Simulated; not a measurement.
# CaTiO3, r2SCAN: a self-consistent calculation at fixed positions

Program: an electronic-structure code (development build), plane waves with its own PAW datasets. The cell is a known structure type with other elements put in, at an estimated volume. It was generated, and needn't be a real material.

## Input

Lengths are in Å, energies in eV and positions fractional. Keys for the starting density, mixing and convergence are left out.

```yaml
crystal:
  lattice:
    - [3.79371333, 0.0, 0.0]
    - [0.0, 3.79371333, 0.0]
    - [0.0, 0.0, 4.06253544]
  atoms:
    - { symbol: Ca, position: [0.0, 0.0, 0.0] }
    - { symbol: Ti, position: [0.5, 0.5, 0.54] }
    - { symbol: O, position: [0.5, 0.5, 0.118] }
    - { symbol: O, position: [0.5, 0.0, 0.621] }
    - { symbol: O, position: [0.0, 0.5, 0.621] }
kpoints:
  mp_grid: { grid: [5, 5, 5], shift: [0.5, 0.5, 0.5] }
magnetization:
  spin_polarized: false
scf:
  occupations: { method: fermi_dirac }
  lower_state_search: "off"
hamiltonian:
  pseudopotentials: { kind: paw }
  xc: r2scan
basis:
  ecutwfc: 500
```

## Result

- Free energy: -6040.8959 eV per cell, -1208.1792 eV per atom (its zero depends on the PAW datasets)
- Energy extrapolated to zero smearing: -6040.8959 eV per cell
- Valence electrons: 40
- k-points at the start of the run: 18
- Spin: not polarised

Electrons near each atom are the smooth valence density's integral over a sphere (radii in Å: Ca 1.40, Ti 1.40, O 0.95). The spheres may overlap, only waves up to 11 Å⁻¹ are summed, and the values aren't ionic charges.

| Atom | Electrons |
|---|---|
| Ca 1 | 8.43 |
| Ti 2 | 12.53 |
| O 3 | 5.80 |
| O 4 | 5.81 |
| O 5 | 5.81 |

Long-wave Fourier components of the smooth valence density, as the integral over the cell of the density times exp(-iG·r), in electrons:

| h k l | d, Å | Re | Im |
|---|---|---|---|
| 0 0 1 | 4.062 | -5.27 | 5.92 |
| 0 1 0 | 3.794 | -6.85 | 0.00 |
| 1 0 0 | 3.794 | -6.85 | 0.00 |
| 0 1 1 | 2.773 | 8.58 | 1.31 |
| 0 1 -1 | 2.773 | 8.58 | -1.31 |
| 1 0 1 | 2.773 | 8.58 | 1.31 |
| 1 0 -1 | 2.773 | 8.58 | -1.31 |
| 1 1 0 | 2.683 | 7.35 | 0.00 |
| 1 -1 0 | 2.683 | 7.35 | 0.00 |
| 1 1 1 | 2.239 | 6.59 | -5.93 |
| 1 1 -1 | 2.239 | 6.59 | 5.93 |
| 1 -1 1 | 2.239 | 6.59 | -5.93 |
| 1 -1 -1 | 2.239 | 6.59 | 5.93 |
| 0 0 2 | 2.031 | 8.47 | -11.7 |

This state isn't known to be the ground state.
